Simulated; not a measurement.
# Pr4Co4Be2C2, PBE: a self-consistent calculation at fixed positions

Program: an electronic-structure code (development build), plane waves with its own PAW datasets. The cell is a known structure type with other elements put in, at an estimated volume. It was generated, and needn't be a real material.

## Input

Lengths are in Å, energies in eV and positions fractional. Keys for the starting density, mixing and convergence are left out.

```yaml
crystal:
  lattice:
    - [-2.00942694, 2.97603432, 4.30403699]
    - [8.03770577, 0.0, 0.0]
    - [2.00942694, 2.97603432, -4.30403699]
  atoms:
    - { symbol: Pr, position: [0.19019, 0.345095, 0.80981], spin: 2.0 }
    - { symbol: Pr, position: [0.19019, 0.845095, 0.80981], spin: 2.0 }
    - { symbol: Pr, position: [0.80981, 0.154905, 0.19019], spin: 2.0 }
    - { symbol: Pr, position: [0.80981, 0.654905, 0.19019], spin: 2.0 }
    - { symbol: Co, position: [0.29263, 0.0, 0.29263], spin: 3.0 }
    - { symbol: Co, position: [0.29263, 0.5, 0.29263], spin: 3.0 }
    - { symbol: Co, position: [0.70737, 0.0, 0.70737], spin: 3.0 }
    - { symbol: Co, position: [0.70737, 0.5, 0.70737], spin: 3.0 }
    - { symbol: Be, position: [0.5, 0.25, 0.5] }
    - { symbol: Be, position: [0.5, 0.75, 0.5] }
    - { symbol: C, position: [0.0, 0.0, 0.0] }
    - { symbol: C, position: [0.0, 0.5, 0.0] }
kpoints:
  mp_grid: { grid: [4, 3, 4], shift: [0.0, 0.0, 0.0] }
magnetization:
  spin_polarized: true
scf:
  occupations: { method: fermi_dirac, width: 0.0217 }
hamiltonian:
  pseudopotentials: { kind: paw }
  xc: pbe
basis:
  ecutwfc: 420
```

## Result

- Free energy: -48932.1437 eV per cell, -4077.6786 eV per atom (its zero depends on the PAW datasets)
- Energy extrapolated to zero smearing: -48932.1214 eV per cell
- Valence electrons: 132
- k-points at the start of the run: 26 (the crystal's symmetry wasn't imposed)
- Spin: collinear
- Total spin moment of the cell: about 8.6 μB

Electrons near each atom are the smooth valence density's integral over a sphere (radii in Å: Pr 1.40, Co 1.39, Be 1.31, C 1.06). The spheres may overlap, only waves up to 11 Å⁻¹ are summed, and the values aren't ionic charges. The spin moments are the program's own, from other spheres that don't overlap.

| Atom | Electrons | Spin moment, μB |
|---|---|---|
| Pr 1 | 10.54 | 1.99 |
| Pr 2 | 10.54 | 1.99 |
| Pr 3 | 10.53 | 1.96 |
| Pr 4 | 10.53 | 1.96 |
| Co 5 | 17.25 | -0.16 |
| Co 6 | 17.25 | -0.16 |
| Co 7 | 17.25 | -0.16 |
| Co 8 | 17.25 | -0.16 |
| Be 9 | 1.82 | 0.01 |
| Be 10 | 1.82 | 0.01 |
| C 11 | 4.13 | 0.00 |
| C 12 | 4.13 | 0.00 |

Long-wave Fourier components of the smooth valence density, as its integral over the cell times exp(-iG·r), in electrons:

| h k l | d, Å | Re | Im |
|---|---|---|---|
| 0 0 1 | 4.896 | 1.49 | 0.01 |
| 1 0 0 | 4.896 | 1.49 | -0.01 |
| 1 0 -1 | 4.304 | 42.8 | 0.00 |
| 1 -2 -1 | 3.642 | 48.5 | 0.00 |
| 0 2 0 | 3.642 | 48.5 | 0.00 |
| 0 2 1 | 3.331 | -33.2 | 0.00 |
| 1 -2 0 | 3.331 | -33.2 | 0.00 |
| 1 0 1 | 2.976 | -15.1 | 0.00 |
| 1 -2 -2 | 2.634 | 5.89 | 0.00 |
| 2 -2 -1 | 2.634 | 5.89 | 0.00 |
| 0 2 -1 | 2.634 | 5.89 | 0.00 |
| 1 2 0 | 2.634 | 5.89 | 0.00 |
| 1 0 -2 | 2.585 | -24.9 | 0.02 |
| 2 0 -1 | 2.585 | -24.9 | 0.02 |

This state isn't known to be the ground state. An open f shell has many self-consistent states, and a run often ends in a higher one.
